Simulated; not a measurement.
# Sb8O20, a composed functional: a self-consistent calculation at fixed positions

Program: an electronic-structure code (development build), plane waves with its own PAW datasets. The cell is a slab in vacuum. It was generated, and needn't be a real material.

## Input

Lengths are in Å, energies in eV and positions fractional. Keys for the starting density, mixing and convergence are left out.

```yaml
crystal:
  lattice:
    - [4.857095, 0.0, 0.0]
    - [-2.473797, 6.207986, 0.0]
    - [0.0, 0.0, 23.302394]
  atoms:
    - { symbol: Sb, position: [0.424352, 0.321861, 0.068627] }
    - { symbol: Sb, position: [0.500757, 0.52351, 0.299082] }
    - { symbol: Sb, position: [0.131044, 0.802815, 0.0872] }
    - { symbol: Sb, position: [0.216832, 0.981415, 0.313884] }
    - { symbol: Sb, position: [0.70468, 0.8775, 0.199091] }
    - { symbol: Sb, position: [0.768977, 0.069054, 0.432914] }
    - { symbol: Sb, position: [0.980952, 0.431016, 0.183327] }
    - { symbol: Sb, position: [0.062963, 0.613877, 0.410176] }
    - { symbol: O, position: [0.405201, 0.628211, 0.047787] }
    - { symbol: O, position: [0.46363, 0.813806, 0.277848] }
    - { symbol: O, position: [0.833872, 0.505879, 0.108195] }
    - { symbol: O, position: [0.909833, 0.68786, 0.331518] }
    - { symbol: O, position: [0.707161, 0.589956, 0.219369] }
    - { symbol: O, position: [0.817867, 0.778563, 0.449359] }
    - { symbol: O, position: [0.262439, 0.726637, 0.163414] }
    - { symbol: O, position: [0.365803, 0.902461, 0.393232] }
    - { symbol: O, position: [0.851833, 0.883556, 0.125402] }
    - { symbol: O, position: [0.977555, 0.092655, 0.349999] }
    - { symbol: O, position: [0.022339, 0.231106, 0.028889] }
    - { symbol: O, position: [0.128799, 0.416206, 0.257926] }
    - { symbol: O, position: [0.266305, 0.321367, 0.145413] }
    - { symbol: O, position: [0.351383, 0.508244, 0.371597] }
    - { symbol: O, position: [0.984486, 0.795945, 0.006083] }
    - { symbol: O, position: [0.085337, 0.995162, 0.238773] }
    - { symbol: O, position: [0.432743, 0.05588, 0.073088] }
    - { symbol: O, position: [0.531346, 0.242476, 0.308626] }
    - { symbol: O, position: [0.674217, 0.149664, 0.187686] }
    - { symbol: O, position: [0.737673, 0.346379, 0.420498] }
kpoints:
  mp_grid: { grid: [4, 3, 1], shift: [0.5, 0.5, 0.0] }
magnetization:
  spin_polarized: false
scf:
  occupations: { method: fermi_dirac }
  lower_state_search: "off"
hamiltonian:
  pseudopotentials: { kind: paw }
  xc: { exchange: r2scan, correlation: pbe }
basis:
  ecutwfc: 500
```

## Result

- Free energy: -63339.1355 eV per cell, -2262.1120 eV per atom (its zero depends on the PAW datasets)
- Energy extrapolated to zero smearing: -63339.0307 eV per cell
- Valence electrons: 240
- k-points at the start of the run: 6
- Spin: not polarised

Electrons near each atom are the smooth valence density's integral over a sphere (radii in Å: Sb 1.40, O 0.95). The spheres may overlap, only waves up to 11 Å⁻¹ are summed, and the values aren't ionic charges.

| Atom | Electrons |
|---|---|
| Sb 1 | 13.64 |
| Sb 2 | 13.96 |
| Sb 3 | 14.01 |
| Sb 4 | 14.28 |
| Sb 5 | 13.90 |
| Sb 6 | 13.21 |
| Sb 7 | 13.80 |
| Sb 8 | 13.48 |
| O 9 | 5.48 |
| O 10 | 5.80 |
| O 11 | 5.83 |
| O 12 | 5.86 |
| O 13 | 5.83 |
| O 14 | 5.63 |
| O 15 | 5.85 |
| O 16 | 5.83 |
| O 17 | 5.94 |
| O 18 | 5.84 |
| O 19 | 5.41 |
| O 20 | 5.87 |
| O 21 | 5.81 |
| O 22 | 5.87 |
| O 23 | 5.40 |
| O 24 | 5.87 |
| O 25 | 5.99 |
| O 26 | 5.88 |
| O 27 | 5.86 |
| O 28 | 5.80 |

Long-wave Fourier components of the smooth valence density, as its integral over the cell times exp(-iG·r), in electrons:

| h k l | d, Å | Re | Im |
|---|---|---|---|
| 0 0 1 | 23.302 | 13.3 | -164 |
| 0 0 2 | 11.651 | -21.5 | -3.45 |
| 0 0 3 | 7.768 | 11.0 | -48.2 |
| 0 1 0 | 6.208 | -1.44 | 18.6 |
| 0 1 1 | 5.999 | 6.93 | 0.71 |
| 0 1 -1 | 5.999 | -18.6 | -6.01 |
| 0 0 4 | 5.826 | -19.7 | -5.21 |
| 0 1 2 | 5.479 | 1.49 | 2.69 |
| 0 1 -2 | 5.479 | 7.90 | -8.64 |
| 0 1 3 | 4.849 | 1.97 | -1.52 |
| 0 1 -3 | 4.849 | -0.28 | -0.12 |
| 0 0 5 | 4.660 | 7.88 | -22.4 |
| 1 -1 0 | 4.534 | 0.96 | -8.64 |
| 1 0 0 | 4.512 | 13.7 | -3.65 |

This state isn't known to be the ground state.
